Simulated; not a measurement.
# NiGaF6, PBE: a self-consistent calculation at fixed positions

Program: an electronic-structure code (development build), plane waves with its own PAW datasets. The cell is a known structure type with other elements put in, then strained and with its atoms displaced. It was generated, and needn't be a real material.

## Input

Lengths are in Å, energies in eV and positions fractional. Keys for the starting density, mixing and convergence are left out.

```yaml
crystal:
  lattice:
    - [2.582688, 4.318397, 0.014624]
    - [-2.512339, 4.277781, -0.050622]
    - [-2.477689, 1.393878, 4.462803]
  atoms:
    - { symbol: Ni, position: [0.523396, 0.992945, 0.541608] }
    - { symbol: Ga, position: [8.8e-05, 0.019369, 0.019852] }
    - { symbol: F, position: [0.409008, 0.589422, 0.217574] }
    - { symbol: F, position: [0.989574, 0.129949, 0.263645] }
    - { symbol: F, position: [0.845513, 0.729064, 0.271694] }
    - { symbol: F, position: [0.58858, 0.434581, 0.760606] }
    - { symbol: F, position: [0.91819, 0.862625, 0.690329] }
    - { symbol: F, position: [0.211013, 0.182721, 0.770193] }
kpoints:
  mp_grid: { grid: [4, 5, 4], shift: [0.0, 0.5, 0.5] }
magnetization:
  spin_polarized: false
scf:
  occupations: { method: fermi_dirac }
  lower_state_search: "off"
hamiltonian:
  pseudopotentials: { kind: paw }
  xc: pbe
basis:
  ecutwfc: 420
```

## Result

- Free energy: -14467.8426 eV per cell, -1808.4803 eV per atom (its zero depends on the PAW datasets)
- Energy extrapolated to zero smearing: -14467.6877 eV per cell
- Valence electrons: 73
- k-points at the start of the run: 40
- Spin: not polarised

Electrons near each atom are the smooth valence density's integral over a sphere (radii in Å: Ni 1.38, Ga 1.40, F 0.96). The spheres may overlap, only waves up to 11 Å⁻¹ are summed, and the values aren't ionic charges.

| Atom | Electrons |
|---|---|
| Ni 1 | 17.03 |
| Ga 2 | 13.96 |
| F 3 | 6.62 |
| F 4 | 6.83 |
| F 5 | 6.60 |
| F 6 | 6.63 |
| F 7 | 6.62 |
| F 8 | 6.67 |

Long-wave Fourier components of the smooth valence density, as its integral over the cell times exp(-iG·r), in electrons:

| h k l | d, Å | Re | Im |
|---|---|---|---|
| 0 0 1 | 4.500 | -5.55 | 2.29 |
| 1 0 0 | 4.217 | 1.50 | 4.73 |
| 0 1 1 | 4.109 | 1.02 | 0.63 |
| 1 1 0 | 4.105 | 2.93 | 0.23 |
| 0 1 0 | 3.702 | 23.1 | 0.90 |
| 1 0 -1 | 3.664 | 17.9 | 3.10 |
| 1 1 1 | 3.611 | 21.5 | -12.8 |
| 1 0 1 | 2.704 | 18.2 | -11.5 |
| 1 1 -1 | 2.666 | 23.5 | 2.03 |
| 0 1 2 | 2.633 | 24.5 | -9.03 |
| 1 -1 -1 | 2.547 | 7.66 | 1.02 |
| 2 1 0 | 2.515 | 6.29 | -1.45 |
| 1 2 1 | 2.480 | 7.40 | -12.5 |
| 0 1 -1 | 2.322 | -11.7 | -6.93 |

This state isn't known to be the ground state.
